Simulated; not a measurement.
# Al8Li8Si8Hg, r2SCAN: a self-consistent calculation at fixed positions

Program: an electronic-structure code (development build), plane waves with its own PAW datasets. The cell is a crystal's, with a point defect. It was generated, and needn't be a real material.

## Input

Lengths are in Å, energies in eV and positions fractional. Keys for the starting density, mixing and convergence are left out.

```yaml
crystal:
  lattice:
    - [2.988975, -3.159395, 6.234279]
    - [0.04336, -6.174166, -6.183648]
    - [6.098457, 6.233636, -0.10283]
  atoms:
    - { symbol: Al, position: [0.020021, 0.00727, 0.00936] }
    - { symbol: Al, position: [0.010162, 0.024735, 0.526313] }
    - { symbol: Al, position: [0.478337, 0.981525, 0.736881] }
    - { symbol: Al, position: [0.486486, 0.008969, 0.247801] }
    - { symbol: Al, position: [0.992832, 0.4882, 0.992535] }
    - { symbol: Al, position: [0.967333, 0.466971, 0.473387] }
    - { symbol: Al, position: [0.497365, 0.492542, 0.758608] }
    - { symbol: Al, position: [0.506674, 0.492155, 0.267491] }
    - { symbol: Li, position: [0.258329, 0.742452, 0.372864] }
    - { symbol: Li, position: [0.241719, 0.736704, 0.864489] }
    - { symbol: Li, position: [0.754411, 0.758742, 0.134632] }
    - { symbol: Li, position: [0.762294, 0.748609, 0.623034] }
    - { symbol: Li, position: [0.261178, 0.268779, 0.386439] }
    - { symbol: Li, position: [0.262843, 0.246867, 0.872292] }
    - { symbol: Li, position: [0.748594, 0.260619, 0.114445] }
    - { symbol: Li, position: [0.770702, 0.24653, 0.615089] }
    - { symbol: Si, position: [0.147451, 0.884213, 0.197341] }
    - { symbol: Si, position: [0.12383, 0.893829, 0.671923] }
    - { symbol: Si, position: [0.613206, 0.86583, 0.937175] }
    - { symbol: Si, position: [0.626292, 0.849225, 0.419646] }
    - { symbol: Si, position: [0.130768, 0.363617, 0.177407] }
    - { symbol: Si, position: [0.145585, 0.406058, 0.698339] }
    - { symbol: Si, position: [0.625614, 0.375564, 0.948036] }
    - { symbol: Si, position: [0.645582, 0.371094, 0.452868] }
    - { symbol: Hg, position: [0.36424, 0.658505, 0.067678] }
kpoints:
  mp_grid: { grid: [3, 3, 3], shift: [0.0, 0.0, 0.0] }
magnetization:
  spin_polarized: false
scf:
  occupations: { method: tetrahedron }
  lower_state_search: "off"
hamiltonian:
  pseudopotentials: { kind: paw }
  xc: r2scan
basis:
  ecutwfc: 500
```

## Result

- Free energy: -24905.6326 eV per cell, -996.2253 eV per atom (its zero depends on the PAW datasets)
- Valence electrons: 100
- k-points at the start of the run: 14
- Spin: not polarised

Electrons near each atom are the smooth valence density's integral over a sphere (radii in Å: Al 1.40, Li 1.40, Si 1.40, Hg 1.40). The spheres may overlap, only waves up to 11 Å⁻¹ are summed, and the values aren't ionic charges.

| Atom | Electrons |
|---|---|
| Al 1 | 1.86 |
| Al 2 | 1.96 |
| Al 3 | 1.86 |
| Al 4 | 2.13 |
| Al 5 | 1.96 |
| Al 6 | 1.98 |
| Al 7 | 2.02 |
| Al 8 | 1.95 |
| Li 9 | 2.82 |
| Li 10 | 2.97 |
| Li 11 | 2.73 |
| Li 12 | 2.70 |
| Li 13 | 2.71 |
| Li 14 | 2.82 |
| Li 15 | 2.74 |
| Li 16 | 2.72 |
| Si 17 | 3.32 |
| Si 18 | 3.35 |
| Si 19 | 3.22 |
| Si 20 | 3.25 |
| Si 21 | 3.29 |
| Si 22 | 3.35 |
| Si 23 | 3.27 |
| Si 24 | 3.43 |
| Hg 25 | 18.93 |

Long-wave Fourier components of the smooth valence density, as its integral over the cell times exp(-iG·r), in electrons:

| h k l | d, Å | Re | Im |
|---|---|---|---|
| 0 1 -1 | 7.454 | -15.5 | 9.77 |
| 0 0 1 | 7.423 | 16.1 | -7.71 |
| 0 1 0 | 7.133 | -10.8 | 14.5 |
| 1 0 0 | 7.130 | -12.4 | -14.5 |
| 1 -1 0 | 6.233 | -4.58 | 16.8 |
| 1 0 -1 | 5.772 | -6.36 | -17.8 |
| 1 -1 1 | 5.600 | 2.11 | 17.5 |
| 1 1 -1 | 4.797 | 15.9 | 4.55 |
| 1 0 1 | 4.682 | -14.5 | -6.69 |
| 0 1 -2 | 4.358 | -15.6 | 2.18 |
| 1 1 0 | 4.347 | 15.9 | -3.93 |
| 1 -1 -1 | 4.230 | -10.2 | 11.7 |
| 0 2 -1 | 4.183 | -0.67 | -16.8 |
| 1 -2 1 | 4.172 | 12.1 | -8.94 |

This state isn't known to be the ground state.
